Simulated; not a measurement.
# Cs2Au2Te2NiSnF6, r2SCAN: a self-consistent calculation at fixed positions

Program: an electronic-structure code (development build), plane waves with its own PAW datasets. The cell is a stack of two films. It was generated, and needn't be a real material.

## Input

Lengths are in Å, energies in eV and positions fractional. Keys for the starting density, mixing and convergence are left out.

```yaml
crystal:
  lattice:
    - [5.288168, -0.102354, 0.075977]
    - [0.114069, -5.813724, 0.054406]
    - [0.168231, -0.108093, 11.561511]
  atoms:
    - { symbol: Cs, position: [0.505163, 0.573393, 0.138908] }
    - { symbol: Cs, position: [0.512917, 0.068539, 0.53131] }
    - { symbol: Au, position: [0.01449, 0.327521, 0.337492] }
    - { symbol: Au, position: [0.014527, 0.820957, 0.323515] }
    - { symbol: Te, position: [0.996183, 0.567402, 0.527301] }
    - { symbol: Te, position: [0.012232, 0.073414, 0.138753] }
    - { symbol: Ni, position: [0.441805, 0.301765, 0.9125] }
    - { symbol: Sn, position: [0.940783, 0.793694, 0.914593] }
    - { symbol: F, position: [0.150622, 0.851995, 0.780214] }
    - { symbol: F, position: [0.045748, 0.118236, 0.964362] }
    - { symbol: F, position: [0.624081, 0.946277, 0.843202] }
    - { symbol: F, position: [0.232306, 0.287787, 0.750234] }
    - { symbol: F, position: [0.830044, 0.471942, 0.864327] }
    - { symbol: F, position: [0.740329, 0.203897, 0.687391] }
kpoints:
  mp_grid: { grid: [4, 3, 2], shift: [0.0, 0.0, 0.0] }
magnetization:
  spin_polarized: false
scf:
  occupations: { method: fermi_dirac }
  lower_state_search: "off"
hamiltonian:
  pseudopotentials: { kind: paw }
  xc: r2scan
total_charge: 1
basis:
  ecutwfc: 500
```

## Result

- Free energy: -68431.8689 eV per cell, -4887.9906 eV per atom (its zero depends on the PAW datasets)
- Energy extrapolated to zero smearing: -68431.6334 eV per cell
- Valence electrons: 161
- k-points at the start of the run: 14
- Spin: not polarised

Electrons near each atom are the smooth valence density's integral over a sphere (radii in Å: Cs 1.40, Au 1.40, Te 1.40, Ni 1.38, Sn 1.40, F 0.96). The spheres may overlap, only waves up to 11 Å⁻¹ are summed, and the values aren't ionic charges.

| Atom | Electrons |
|---|---|
| Cs 1 | 6.67 |
| Cs 2 | 6.70 |
| Au 3 | 17.78 |
| Au 4 | 17.82 |
| Te 5 | 13.86 |
| Te 6 | 14.19 |
| Ni 7 | 16.65 |
| Sn 8 | 12.39 |
| F 9 | 6.71 |
| F 10 | 6.76 |
| F 11 | 6.66 |
| F 12 | 6.53 |
| F 13 | 6.64 |
| F 14 | 6.57 |

Long-wave Fourier components of the smooth valence density, as its integral over the cell times exp(-iG·r), in electrons:

| h k l | d, Å | Re | Im |
|---|---|---|---|
| 0 0 1 | 11.556 | 14.3 | 3.02 |
| 0 1 0 | 5.810 | 6.22 | -15.4 |
| 0 0 2 | 5.778 | -4.78 | 39.2 |
| 1 0 0 | 5.284 | 50.2 | -1.40 |
| 0 1 1 | 5.228 | 20.9 | -9.37 |
| 0 1 -1 | 5.154 | 5.53 | -6.60 |
| 1 0 1 | 4.857 | -19.1 | -30.5 |
| 1 0 -1 | 4.754 | -10.6 | 29.6 |
| 0 1 2 | 4.134 | -11.2 | -5.35 |
| 0 1 -2 | 4.061 | -7.26 | 6.32 |
| 1 1 0 | 3.986 | -1.29 | 18.0 |
| 1 0 2 | 3.955 | -7.87 | 17.6 |
| 0 0 3 | 3.852 | -4.95 | 20.2 |
| 1 0 -2 | 3.845 | -9.86 | -9.48 |

This state isn't known to be the ground state.
